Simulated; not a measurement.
# LaSi2Co2, PBE: a self-consistent calculation at fixed positions

Program: an electronic-structure code (development build), plane waves with its own PAW datasets. The cell matches entry 1521864 of the Crystallography Open Database, at 1.028 times its volume per atom.

## Input

Lengths are in Å, energies in eV and positions fractional. Keys for the starting density, mixing and convergence are left out.

```yaml
crystal:
  lattice:
    - [0.0, 4.054853, 0.0]
    - [4.054853, 0.0, 0.0]
    - [2.027427, 2.027427, -5.086227]
  atoms:
    - { symbol: La, position: [0.0, 0.0, 0.0] }
    - { symbol: Si, position: [0.38, 0.38, 0.24] }
    - { symbol: Si, position: [0.62, 0.62, 0.76] }
    - { symbol: Co, position: [0.75, 0.25, 0.5] }
    - { symbol: Co, position: [0.25, 0.75, 0.5] }
kpoints:
  mp_grid: { grid: [5, 5, 4], shift: [0.0, 0.0, 0.0] }
magnetization:
  spin_polarized: false
scf:
  occupations: { method: fermi_dirac }
  lower_state_search: "off"
hamiltonian:
  pseudopotentials: { kind: paw }
  xc: pbe
basis:
  ecutwfc: 420
```

## Result

- Free energy: -17777.2723 eV per cell, -3555.4545 eV per atom (its zero depends on the PAW datasets)
- Energy extrapolated to zero smearing: -17777.2033 eV per cell
- Valence electrons: 53
- k-points at the start of the run: 33
- Spin: not polarised

Electrons near each atom are the smooth valence density's integral over a sphere (radii in Å: La 1.40, Si 1.40, Co 1.39). The spheres may overlap, only waves up to 11 Å⁻¹ are summed, and the values aren't ionic charges.

| Atom | Electrons |
|---|---|
| La 1 | 8.32 |
| Si 2 | 3.62 |
| Si 3 | 3.62 |
| Co 4 | 16.70 |
| Co 5 | 16.70 |

Long-wave Fourier components of the smooth valence density, as its integral over the cell times exp(-iG·r), in electrons:

| h k l | d, Å | Re | Im |
|---|---|---|---|
| 0 0 1 | 5.086 | -22.6 | 0.00 |
| 0 1 0 | 3.767 | 2.98 | 0.00 |
| 1 0 1 | 3.767 | 2.98 | 0.00 |
| 0 1 1 | 3.767 | 2.98 | 0.00 |
| 1 0 0 | 3.767 | 2.98 | 0.00 |
| 1 1 1 | 2.867 | -19.1 | 0.00 |
| 1 -1 0 | 2.867 | -19.1 | 0.00 |
| 0 1 2 | 2.601 | 3.84 | 0.00 |
| 0 1 -1 | 2.601 | 3.84 | 0.00 |
| 1 0 2 | 2.601 | 3.84 | 0.00 |
| 1 0 -1 | 2.601 | 3.84 | 0.00 |
| 0 0 2 | 2.543 | 24.4 | 0.00 |
| 1 1 0 | 2.498 | 25.4 | 0.00 |
| 1 -1 1 | 2.498 | 25.4 | 0.00 |

This state isn't known to be the ground state.
